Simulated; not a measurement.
# LaIr3B2, a composed functional: a self-consistent calculation at fixed positions

Program: an electronic-structure code (development build), plane waves with its own PAW datasets. The cell is strained, with displaced atoms. It was generated, and needn't be a real material.

## Input

Lengths are in Å, energies in eV and positions fractional. Keys for the starting density, mixing and convergence are left out.

```yaml
crystal:
  lattice:
    - [5.36433, -0.083905, 0.019645]
    - [-2.754829, 4.74218, 0.094801]
    - [0.011044, 0.067913, 3.227483]
  atoms:
    - { symbol: La, position: [0.012705, 0.002718, 0.956805], spin: 0.0 }
    - { symbol: Ir, position: [0.467249, 0.995453, 0.528574], spin: 1.0 }
    - { symbol: Ir, position: [0.487362, 0.52355, 0.523267], spin: -1.0 }
    - { symbol: Ir, position: [0.969815, 0.488297, 0.463466], spin: 1.0 }
    - { symbol: B, position: [0.324729, 0.629523, 0.004037], spin: 0.0 }
    - { symbol: B, position: [0.679702, 0.352698, 0.967659], spin: 0.0 }
kpoints:
  mp_grid: { grid: [2, 2, 3], shift: [0, 0, 0] }
magnetization:
  spin_polarized: true
scf:
  occupations: { method: cold, width: 0.0817 }
hamiltonian:
  pseudopotentials: { kind: paw }
  xc: { exchange: pbesol, correlation: pbesol, exx: { coeff: 0.337 } }
basis:
  ecutwfc: 420
```

## Result

The hybrid ran on the mesh above. Its free energy and density were then corrected to a 4×4×6 mesh, by adding the change that a PBEsol run showed between the two meshes.

- Free energy: -42057.7950 eV per cell, -7009.6325 eV per atom (its zero depends on the PAW datasets)
- Valence electrons: 68
- k-points at the start of the run: 8
- Spin: collinear
- Total spin moment of the cell: about 0.1 μB

Electrons near each atom are the smooth valence density's integral over a sphere (radii in Å: La 1.40, Ir 1.40, B 1.15). The spheres may overlap, only waves up to 11 Å⁻¹ are summed, and the values aren't ionic charges. The spin moments are the program's own, from other spheres that don't overlap.

| Atom | Electrons | Spin moment, μB |
|---|---|---|
| La 1 | 8.37 | 0.00 |
| Ir 2 | 16.31 | 0.04 |
| Ir 3 | 16.57 | 0.00 |
| Ir 4 | 16.53 | 0.05 |
| B 5 | 3.23 | 0.02 |
| B 6 | 3.13 | 0.02 |

Long-wave Fourier components of the smooth valence density, as its integral over the cell times exp(-iG·r), in electrons:

| h k l | d, Å | Re | Im |
|---|---|---|---|
| 1 -1 0 | 4.721 | -8.31 | -1.23 |
| 0 1 0 | 4.695 | -9.10 | 1.12 |
| 1 0 0 | 4.595 | -8.34 | -1.80 |
| 0 0 1 | 3.225 | -24.1 | 2.56 |
| 1 -2 0 | 2.741 | -3.07 | -4.82 |
| 0 1 1 | 2.714 | 10.2 | 2.09 |
| 1 -1 -1 | 2.681 | 10.7 | -2.04 |
| 2 -1 0 | 2.681 | -3.53 | -2.83 |
| 1 0 1 | 2.675 | 11.5 | -3.50 |
| 1 1 0 | 2.667 | -3.23 | -5.20 |
| 1 -1 1 | 2.645 | 10.6 | 2.88 |
| 0 1 -1 | 2.606 | 9.95 | -3.93 |
| 1 0 -1 | 2.605 | 9.77 | 4.57 |
| 2 -2 0 | 2.360 | 22.1 | 7.56 |

This state isn't known to be the ground state.
